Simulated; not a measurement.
# Br10Si4Pd2, PBE: a self-consistent calculation at fixed positions

Program: an electronic-structure code (development build), plane waves with its own PAW datasets. The cell is a known structure type with other elements put in, then strained and with its atoms displaced. It was generated, and needn't be a real material.

## Input

Lengths are in Å, energies in eV and positions fractional. Keys for the starting density, mixing and convergence are left out.

```yaml
crystal:
  lattice:
    - [0.001042, 6.507797, 0.001172]
    - [7.720912, -3.252665, -0.00474]
    - [0.76973, -0.001197, -7.335512]
  atoms:
    - { symbol: Br, position: [0.45849, 0.169929, 0.585608] }
    - { symbol: Br, position: [0.30365, 0.820312, 0.912293] }
    - { symbol: Br, position: [0.514071, 0.80939, 0.426493] }
    - { symbol: Br, position: [0.695578, 0.177757, 0.071124] }
    - { symbol: Si, position: [0.316661, 0.186629, 0.929521] }
    - { symbol: Si, position: [0.122452, 0.789525, 0.561736] }
    - { symbol: Si, position: [0.661898, 0.790221, 0.057477] }
    - { symbol: Si, position: [0.875391, 0.209771, 0.430428] }
    - { symbol: Pd, position: [0.510285, 0.504391, 0.488288] }
    - { symbol: Pd, position: [0.98822, 0.498598, 0.002385] }
    - { symbol: Br, position: [0.135796, 0.445707, 0.672412] }
    - { symbol: Br, position: [0.695794, 0.562951, 0.8217] }
    - { symbol: Br, position: [0.852297, 0.561362, 0.320571] }
    - { symbol: Br, position: [0.28613, 0.428904, 0.175666] }
    - { symbol: Br, position: [0.06894, 0.008893, 0.248084] }
    - { symbol: Br, position: [0.937265, 0.000101, 0.746621] }
kpoints:
  mp_grid: { grid: [3, 3, 3], shift: [0.0, 0.0, 0.5] }
magnetization:
  spin_polarized: false
scf:
  occupations: { method: fermi_dirac }
  lower_state_search: "off"
hamiltonian:
  pseudopotentials: { kind: paw }
  xc: pbe
basis:
  ecutwfc: 420
```

## Result

- Free energy: -44321.3656 eV per cell, -2770.0853 eV per atom (its zero depends on the PAW datasets)
- Energy extrapolated to zero smearing: -44321.2813 eV per cell
- Valence electrons: 122
- k-points at the start of the run: 14
- Spin: not polarised

Electrons near each atom are the smooth valence density's integral over a sphere (radii in Å: Br 1.40, Si 1.40, Pd 1.40). The spheres may overlap, only waves up to 11 Å⁻¹ are summed, and the values aren't ionic charges.

| Atom | Electrons |
|---|---|
| Br 1 | 6.06 |
| Br 2 | 6.07 |
| Br 3 | 6.09 |
| Br 4 | 6.07 |
| Si 5 | 2.69 |
| Si 6 | 2.66 |
| Si 7 | 2.64 |
| Si 8 | 2.59 |
| Pd 9 | 17.30 |
| Pd 10 | 17.26 |
| Br 11 | 6.08 |
| Br 12 | 6.11 |
| Br 13 | 6.17 |
| Br 14 | 6.10 |
| Br 15 | 6.05 |
| Br 16 | 6.05 |

Long-wave Fourier components of the smooth valence density, as its integral over the cell times exp(-iG·r), in electrons:

| h k l | d, Å | Re | Im |
|---|---|---|---|
| 0 1 0 | 7.679 | -29.7 | 0.44 |
| 0 0 1 | 7.335 | -0.05 | -0.51 |
| 1 0 0 | 5.993 | 0.76 | 0.99 |
| 1 -1 0 | 5.991 | 1.14 | -1.58 |
| 0 1 1 | 5.606 | -0.37 | 0.77 |
| 0 1 -1 | 5.046 | 1.27 | -3.25 |
| 1 -1 -1 | 4.737 | -29.5 | 1.01 |
| 1 0 1 | 4.736 | 29.0 | 1.11 |
| 1 0 -1 | 4.551 | 23.9 | 0.59 |
| 1 -1 1 | 4.549 | -24.5 | -1.80 |
| 1 1 0 | 4.024 | -0.11 | -4.10 |
| 1 -2 0 | 4.023 | 1.68 | 0.63 |
| 0 2 0 | 3.839 | 31.2 | -2.08 |
| 0 0 2 | 3.667 | 21.8 | 1.36 |

This state isn't known to be the ground state.
